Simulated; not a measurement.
# Gd2N4, PBE: a self-consistent calculation at fixed positions

Program: an electronic-structure code (development build), plane waves with its own PAW datasets. The cell is a known structure type with other elements put in, at an estimated volume. It was generated, and needn't be a real material.

## Input

Lengths are in Å, energies in eV and positions fractional. Keys for the starting density, mixing and convergence are left out.

```yaml
crystal:
  lattice:
    - [2.82227163, 2.82227163, 5.64454326]
    - [-2.82227163, 2.82227163, 0.0]
    - [2.82227163, 2.82227163, 0.0]
  atoms:
    - { symbol: Gd, position: [0.0, 0.0, 0.0] }
    - { symbol: Gd, position: [0.5, 0.5, 0.0] }
    - { symbol: "N", position: [0.25, 0.0, 0.25] }
    - { symbol: "N", position: [0.75, 0.5, 0.25] }
    - { symbol: "N", position: [0.25, 0.5, 0.75] }
    - { symbol: "N", position: [0.75, 0.0, 0.75] }
kpoints:
  mp_grid: { grid: [3, 5, 6], shift: [0.5, 0.5, 0.0] }
magnetization:
  spin_polarized: true
scf:
  occupations: { method: fermi_dirac }
hamiltonian:
  pseudopotentials: { kind: paw }
  xc: pbe
basis:
  ecutwfc: 420
```

## Result

- Free energy: -20199.0071 eV per cell, -3366.5012 eV per atom (its zero depends on the PAW datasets)
- Energy extrapolated to zero smearing: -20198.9538 eV per cell
- Valence electrons: 56
- k-points at the start of the run: 46 (the crystal's symmetry wasn't imposed)
- Spin: collinear
- Total spin moment of the cell: about 8.3 μB

Electrons near each atom are the smooth valence density's integral over a sphere (radii in Å: Gd 1.40, N 1.02). The spheres may overlap, only waves up to 11 Å⁻¹ are summed, and the values aren't ionic charges. The spin moments are the program's own, from other spheres that don't overlap.

| Atom | Electrons | Spin moment, μB |
|---|---|---|
| Gd 1 | 15.82 | 6.63 |
| Gd 2 | 15.82 | 6.63 |
| N 3 | 4.55 | -1.18 |
| N 4 | 4.55 | -1.18 |
| N 5 | 4.55 | -1.18 |
| N 6 | 4.55 | -1.18 |

Long-wave Fourier components of the smooth valence density, as its integral over the cell times exp(-iG·r), in electrons:

| h k l | d, Å | Re | Im |
|---|---|---|---|
| 0 0 1 | 3.259 | 22.3 | 0.00 |
| 1 1 0 | 3.259 | 22.3 | 0.00 |
| 1 -1 0 | 3.259 | 22.3 | 0.00 |
| 2 0 1 | 3.259 | 22.3 | 0.00 |
| 1 1 1 | 2.822 | 6.94 | 0.00 |
| 1 -1 1 | 2.822 | 6.94 | 0.00 |
| 2 0 0 | 2.822 | 6.93 | 0.00 |
| 0 2 0 | 1.996 | 20.9 | 0.00 |
| 1 1 -1 | 1.996 | 20.9 | 0.00 |
| 1 -1 -1 | 1.996 | 20.9 | 0.00 |
| 2 0 2 | 1.996 | 20.9 | 0.00 |
| 3 1 1 | 1.996 | 20.9 | 0.00 |
| 3 -1 1 | 1.996 | 20.9 | 0.00 |
| 0 2 1 | 1.702 | 9.66 | 0.00 |

This state isn't known to be the ground state.
